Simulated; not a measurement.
# La2Ga2O6, r2SCAN0: a self-consistent calculation at fixed positions

Program: an electronic-structure code (development build), plane waves with its own PAW datasets. The cell is a known structure type with other elements put in, at an estimated volume. It was generated, and needn't be a real material.

## Input

Lengths are in Å, energies in eV and positions fractional. Keys for the starting density, mixing and convergence are left out.

```yaml
crystal:
  lattice:
    - [0.0, 5.696759, 0.0]
    - [5.696759, 0.0, 0.0]
    - [2.848379, 2.848379, -4.032679]
  atoms:
    - { symbol: La, position: [0.75, 0.25, 0.5] }
    - { symbol: La, position: [0.25, 0.75, 0.5] }
    - { symbol: Ga, position: [0.0, 0.0, 0.0] }
    - { symbol: Ga, position: [0.5, 0.5, 0.0] }
    - { symbol: O, position: [0.735, 0.235, 0.0] }
    - { symbol: O, position: [0.235, 0.265, 0.0] }
    - { symbol: O, position: [0.265, 0.765, 0.0] }
    - { symbol: O, position: [0.765, 0.735, 0.0] }
    - { symbol: O, position: [0.25, 0.25, 0.5] }
    - { symbol: O, position: [0.75, 0.75, 0.5] }
kpoints:
  mp_grid: { grid: [2, 2, 3], shift: [0, 0, 0] }
magnetization:
  spin_polarized: false
scf:
  occupations: { method: fermi_dirac }
hamiltonian:
  pseudopotentials: { kind: paw }
  xc: r2scan0
basis:
  ecutwfc: 500
```

## Result

The hybrid ran on the mesh above. Its free energy and density were then corrected to a 4×4×5 mesh, by adding the change that an r2SCAN run showed between the two meshes.

- Free energy: -23529.4449 eV per cell, -2352.9445 eV per atom (its zero depends on the PAW datasets)
- Valence electrons: 84
- k-points at the start of the run: 6
- Spin: not polarised

Electrons near each atom are the smooth valence density's integral over a sphere (radii in Å: La 1.40, Ga 1.40, O 0.95). The spheres may overlap, only waves up to 11 Å⁻¹ are summed, and the values aren't ionic charges.

| Atom | Electrons |
|---|---|
| La 1 | 7.84 |
| La 2 | 7.84 |
| Ga 3 | 12.58 |
| Ga 4 | 12.58 |
| O 5 | 5.75 |
| O 6 | 5.75 |
| O 7 | 5.75 |
| O 8 | 5.75 |
| O 9 | 5.75 |
| O 10 | 5.75 |

Long-wave Fourier components of the smooth valence density, as its integral over the cell times exp(-iG·r), in electrons:

| h k l | d, Å | Re | Im |
|---|---|---|---|
| 0 0 1 | 4.033 | 19.3 | 0.00 |
| 1 1 1 | 4.028 | 19.1 | 0.00 |
| 1 -1 0 | 4.028 | 19.1 | 0.00 |
| 1 1 0 | 2.850 | 15.6 | 0.00 |
| 1 -1 1 | 2.850 | 15.6 | 0.00 |
| 1 -1 -1 | 2.850 | 15.6 | 0.00 |
| 1 1 2 | 2.850 | 15.6 | 0.00 |
| 0 2 1 | 2.848 | 16.1 | 0.00 |
| 2 0 1 | 2.848 | 16.1 | 0.00 |
| 1 2 1 | 2.429 | 2.90 | 0.00 |
| 1 2 2 | 2.429 | 2.90 | 0.00 |
| 2 1 1 | 2.429 | -2.90 | 0.00 |
| 2 1 2 | 2.429 | -2.90 | 0.00 |
| 1 -2 0 | 2.429 | -2.90 | 0.00 |

This state isn't known to be the ground state.
